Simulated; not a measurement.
# Co4B4Ho2, a composed functional: a self-consistent calculation at fixed positions

Program: an electronic-structure code (development build), plane waves with its own PAW datasets. The cell is strained, with displaced atoms. It was generated, and needn't be a real material.

## Input

Lengths are in Å, energies in eV and positions fractional. Keys for the starting density, mixing and convergence are left out.

```yaml
crystal:
  lattice:
    - [-1.771199, 1.768065, 4.607875]
    - [3.543152, 0.000734, 8.0e-06]
    - [0.001468, 7.075348, -0.000622]
  atoms:
    - { symbol: Co, position: [0.507259, 0.284479, 0.620681] }
    - { symbol: Co, position: [0.497106, 0.243696, 0.139298] }
    - { symbol: Co, position: [0.506253, 0.735784, 0.881004] }
    - { symbol: Co, position: [0.504867, 0.729649, 0.372097] }
    - { symbol: B, position: [0.764247, 0.403807, 0.310283] }
    - { symbol: B, position: [0.745638, 0.3728, 0.834142] }
    - { symbol: B, position: [0.247346, 0.64481, 0.190101] }
    - { symbol: B, position: [0.233779, 0.598758, 0.686282] }
    - { symbol: Ho, position: [0.986811, 0.023286, 0.005268] }
    - { symbol: Ho, position: [0.995866, 0.980251, 0.512907] }
kpoints:
  mp_grid: { grid: [4, 5, 3], shift: [0.0, 0.5, 0.0] }
magnetization:
  spin_polarized: false
scf:
  occupations: { method: fermi_dirac, width: 0.0145 }
  lower_state_search: "off"
hamiltonian:
  pseudopotentials: { kind: paw }
  xc:
    exchange: { pbe: { weight: 1.0, kappa: 0.537, mu: 0.1346 } }
    correlation: { pbe: { weight: 1.0, beta: 0.0817 } }
basis:
  ecutwfc: 420
```

## Result

- Free energy: -43354.7117 eV per cell, -4335.4712 eV per atom (its zero depends on the PAW datasets)
- Energy extrapolated to zero smearing: -43354.6741 eV per cell
- Valence electrons: 122
- k-points at the start of the run: 31
- Spin: not polarised

Electrons near each atom are the smooth valence density's integral over a sphere (radii in Å: Co 1.39, B 1.15, Ho 1.40). The spheres may overlap, only waves up to 11 Å⁻¹ are summed, and the values aren't ionic charges.

| Atom | Electrons |
|---|---|
| Co 1 | 17.17 |
| Co 2 | 17.35 |
| Co 3 | 17.21 |
| Co 4 | 17.30 |
| B 5 | 2.86 |
| B 6 | 2.87 |
| B 7 | 2.83 |
| B 8 | 2.76 |
| Ho 9 | 19.11 |
| Ho 10 | 19.08 |

Long-wave Fourier components of the smooth valence density, as its integral over the cell times exp(-iG·r), in electrons:

| h k l | d, Å | Re | Im |
|---|---|---|---|
| 0 0 1 | 6.606 | -0.39 | -1.20 |
| 1 0 1 | 4.639 | -0.13 | 3.33 |
| 1 0 0 | 4.608 | -24.9 | 3.31 |
| 0 1 0 | 3.307 | 18.9 | -0.03 |
| 1 -1 0 | 3.307 | 29.9 | 1.57 |
| 0 0 2 | 3.303 | 23.5 | -2.86 |
| 1 0 2 | 3.303 | 24.5 | -1.57 |
| 1 0 -1 | 3.269 | 1.04 | -1.65 |
| 0 1 1 | 3.123 | 2.19 | -3.73 |
| 1 -1 1 | 3.122 | -3.29 | 8.09 |
| 1 -1 -1 | 2.816 | -1.57 | 3.33 |
| 0 1 -1 | 2.816 | 3.10 | -1.06 |
| 0 1 2 | 2.504 | -17.9 | -1.92 |
| 1 -1 2 | 2.503 | -17.7 | 2.23 |

This state isn't known to be the ground state.
